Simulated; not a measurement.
# PtYb2, PBE with spin-orbit coupling: a self-consistent calculation at fixed positions

Program: an electronic-structure code (development build), plane waves with its own PAW datasets. The cell is a known structure type with other elements put in, at an estimated volume. It was generated, and needn't be a real material.

## Input

Lengths are in Å, energies in eV and positions fractional. Keys for the starting density, mixing and convergence are left out.

```yaml
crystal:
  lattice:
    - [1.81748777, 3.14797924, 0.0]
    - [-1.81748777, 3.14797924, 0.0]
    - [0.0, 0.0, 4.71458919]
  atoms:
    - { symbol: Pt, position: [0.0, 0.0, 0.0] }
    - { symbol: Yb, position: [0.33333, 0.33334, 0.25], spin: 1, spin_axis: [0.0, 0.0, 1.0] }
    - { symbol: Yb, position: [0.66667, 0.66666, 0.75], spin: 1, spin_axis: [0.0, 0.0, 1.0] }
kpoints:
  mp_grid: { grid: [6, 6, 4], shift: [0.0, 0.0, 0.0] }
magnetization:
  noncollinear: true
  spin_orbit: true
scf:
  occupations: { method: fermi_dirac, width: 0.1002 }
hamiltonian:
  pseudopotentials: { kind: paw_fr }
  xc: pbe
basis:
  ecutwfc: 420
```

## Result

- Free energy: -40176.7868 eV per cell, -13392.2623 eV per atom (its zero depends on the PAW datasets)
- Energy extrapolated to zero smearing: -40176.7028 eV per cell
- Valence electrons: 66
- k-points at the start of the run: 24
- Spin: spinor wavefunctions, with every site's spin moment under 0.01 μB

Electrons near each atom are the smooth valence density's integral over a sphere (radii in Å: Pt 1.40, Yb 1.40). The spheres may overlap, only waves up to 11 Å⁻¹ are summed, and the values aren't ionic charges.

| Atom | Electrons |
|---|---|
| Pt 1 | 17.97 |
| Yb 2 | 22.90 |
| Yb 3 | 22.90 |

Long-wave Fourier components of the smooth valence density, as the integral over the cell of the density times exp(-iG·r), in electrons:

| h k l | d, Å | Re | Im |
|---|---|---|---|
| 0 0 1 | 4.715 | 14.6 | 0.00 |
| 1 0 0 | 3.148 | -5.51 | 0.00 |
| 0 1 0 | 3.148 | -5.51 | 0.00 |
| 1 1 0 | 3.148 | -5.51 | 0.00 |
| 1 0 1 | 2.618 | -16.6 | 0.00 |
| 1 0 -1 | 2.618 | 35.4 | 0.00 |
| 0 1 1 | 2.618 | -16.6 | 0.00 |
| 0 1 -1 | 2.618 | 35.4 | 0.00 |
| 1 1 1 | 2.618 | 35.4 | 0.00 |
| 1 1 -1 | 2.618 | -16.6 | 0.00 |
| 0 0 2 | 2.357 | -19.6 | 0.00 |
| 1 0 2 | 1.887 | 16.9 | 0.00 |
| 1 0 -2 | 1.887 | 16.7 | 0.00 |
| 0 1 2 | 1.887 | 16.9 | 0.00 |

This state isn't known to be the ground state.
